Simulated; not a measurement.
# NEr3In, PBE: a self-consistent calculation at fixed positions

Program: an electronic-structure code (development build), plane waves with its own PAW datasets. The cell matches entry 1533901 of the Crystallography Open Database, at 1.000 times its volume per atom.

## Input

Lengths are in Å, energies in eV and positions fractional. Keys for the starting density, mixing and convergence are left out.

```yaml
crystal:
  lattice:
    - [4.736767, 0.0, 0.0]
    - [0.0, 4.736767, 0.0]
    - [0.0, 0.0, 4.736767]
  atoms:
    - { symbol: "N", position: [0.5, 0.5, 0.5] }
    - { symbol: Er, position: [0.5, 0.5, 0.0] }
    - { symbol: Er, position: [0.0, 0.5, 0.5] }
    - { symbol: Er, position: [0.5, 0.0, 0.5] }
    - { symbol: In, position: [0.0, 0.0, 0.0] }
kpoints:
  mp_grid: { grid: [4, 4, 4], shift: [0.5, 0.5, 0.5] }
magnetization:
  spin_polarized: false
scf:
  occupations: { method: fermi_dirac }
  lower_state_search: "off"
hamiltonian:
  pseudopotentials: { kind: paw }
  xc: pbe
basis:
  ecutwfc: 420
```

## Result

- Free energy: -42244.3008 eV per cell, -8448.8602 eV per atom (its zero depends on the PAW datasets)
- Energy extrapolated to zero smearing: -42243.5016 eV per cell
- Valence electrons: 84
- k-points at the start of the run: 4
- Spin: not polarised

Electrons near each atom are the smooth valence density's integral over a sphere (radii in Å: N 1.02, Er 1.40, In 1.40). The spheres may overlap, only waves up to 11 Å⁻¹ are summed, and the values aren't ionic charges.

| Atom | Electrons |
|---|---|
| N 1 | 4.89 |
| Er 2 | 20.13 |
| Er 3 | 20.13 |
| Er 4 | 20.13 |
| In 5 | 11.60 |

Long-wave Fourier components of the smooth valence density, as its integral over the cell times exp(-iG·r), in electrons:

| h k l | d, Å | Re | Im |
|---|---|---|---|
| 0 0 1 | 4.737 | -12.3 | 0.00 |
| 0 1 0 | 4.737 | -12.3 | 0.00 |
| 1 0 0 | 4.737 | -12.3 | 0.00 |
| 0 1 1 | 3.349 | -3.41 | 0.00 |
| 0 1 -1 | 3.349 | -3.41 | 0.00 |
| 1 0 1 | 3.349 | -3.41 | 0.00 |
| 1 0 -1 | 3.349 | -3.41 | 0.00 |
| 1 1 0 | 3.349 | -3.41 | 0.00 |
| 1 -1 0 | 3.349 | -3.41 | 0.00 |
| 1 1 1 | 2.735 | 44.6 | 0.00 |
| 1 1 -1 | 2.735 | 44.6 | 0.00 |
| 1 -1 1 | 2.735 | 44.6 | 0.00 |
| 1 -1 -1 | 2.735 | 44.6 | 0.00 |
| 0 0 2 | 2.368 | 45.2 | 0.00 |

This state isn't known to be the ground state.
